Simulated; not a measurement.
# PrLiK2F6, PBE +U: a self-consistent calculation at fixed positions

Program: an electronic-structure code (development build), plane waves with its own PAW datasets. The cell is a known structure type with other elements put in, at an estimated volume. It was generated, and needn't be a real material.

## Input

Lengths are in Å, energies in eV and positions fractional. Keys for the starting density, mixing and convergence are left out.

```yaml
crystal:
  lattice:
    - [0.0, 4.43348355, 4.43348355]
    - [4.43348355, 0.0, 4.43348355]
    - [4.43348355, 4.43348355, 0.0]
  atoms:
    - { symbol: Pr, position: [0.0, 0.0, 0.0], spin: 2.0 }
    - { symbol: Li, position: [0.5, 0.5, 0.5] }
    - { symbol: K, position: [0.25, 0.25, 0.25] }
    - { symbol: K, position: [0.75, 0.75, 0.75] }
    - { symbol: F, position: [0.731195174, 0.268804826, 0.268804826] }
    - { symbol: F, position: [0.268804826, 0.731195174, 0.731195174] }
    - { symbol: F, position: [0.268804826, 0.731195174, 0.268804826] }
    - { symbol: F, position: [0.731195174, 0.268804826, 0.731195174] }
    - { symbol: F, position: [0.268804826, 0.268804826, 0.731195174] }
    - { symbol: F, position: [0.731195174, 0.731195174, 0.268804826] }
kpoints:
  mp_grid: { grid: [4, 4, 4], shift: [0.0, 0.0, 0.0] }
magnetization:
  spin_polarized: true
scf:
  occupations: { method: fermi_dirac }
hamiltonian:
  pseudopotentials: { kind: paw }
  xc: pbe
  hubbard:
    sites: [{ species: Pr, l: f, u_eff: 2.09 }]
    projectors: all-electron-ortho-atomic
basis:
  ecutwfc: 420
```

## Result

- Free energy: -15079.9823 eV per cell, -1507.9982 eV per atom (its zero depends on the PAW datasets)
- Energy extrapolated to zero smearing: -15079.9822 eV per cell
- Valence electrons: 76
- k-points at the start of the run: 36 (the crystal's symmetry wasn't imposed)
- Spin: collinear
- Total spin moment of the cell: about 2.0 μB

Electrons near each atom are the smooth valence density's integral over a sphere (radii in Å: Pr 1.40, Li 1.40, K 1.40, F 0.96). The spheres may overlap, only waves up to 11 Å⁻¹ are summed, and the values aren't ionic charges. The spin moments are the program's own, from other spheres that don't overlap.

| Atom | Electrons | Spin moment, μB |
|---|---|---|
| Pr 1 | 10.32 | 1.91 |
| Li 2 | 3.28 | 0.00 |
| K 3 | 7.79 | 0.00 |
| K 4 | 7.79 | 0.00 |
| F 5 | 6.68 | -0.01 |
| F 6 | 6.68 | -0.01 |
| F 7 | 6.68 | -0.01 |
| F 8 | 6.68 | -0.01 |
| F 9 | 6.68 | -0.01 |
| F 10 | 6.68 | -0.01 |

Eigenvalues of the Hubbard occupation matrices (spin up; spin down):

- Pr 1 4f: 0.02 0.02 0.02 0.04 0.04 0.99 0.99; 0.00 0.01 0.01 0.01 0.03 0.03 0.03

Long-wave Fourier components of the smooth valence density, as its integral over the cell times exp(-iG·r), in electrons:

| h k l | d, Å | Re | Im |
|---|---|---|---|
| 0 0 1 | 5.119 | 2.11 | 0.00 |
| 0 1 0 | 5.119 | 2.11 | 0.00 |
| 1 0 0 | 5.119 | 2.11 | 0.00 |
| 1 1 1 | 5.119 | 2.12 | 0.00 |
| 0 1 1 | 4.434 | 10.6 | 0.00 |
| 1 0 1 | 4.434 | 10.6 | 0.00 |
| 1 1 0 | 4.434 | 10.6 | 0.00 |
| 0 1 -1 | 3.135 | 7.59 | 0.00 |
| 1 0 -1 | 3.135 | 7.59 | 0.00 |
| 1 1 2 | 3.135 | 7.60 | 0.00 |
| 1 2 1 | 3.135 | 7.60 | 0.00 |
| 1 -1 0 | 3.135 | 7.59 | 0.00 |
| 2 1 1 | 3.135 | 7.60 | 0.00 |
| 0 1 2 | 2.674 | 4.19 | 0.00 |

This state isn't known to be the ground state. An open f shell has many self-consistent states, and a run often ends in a higher one.
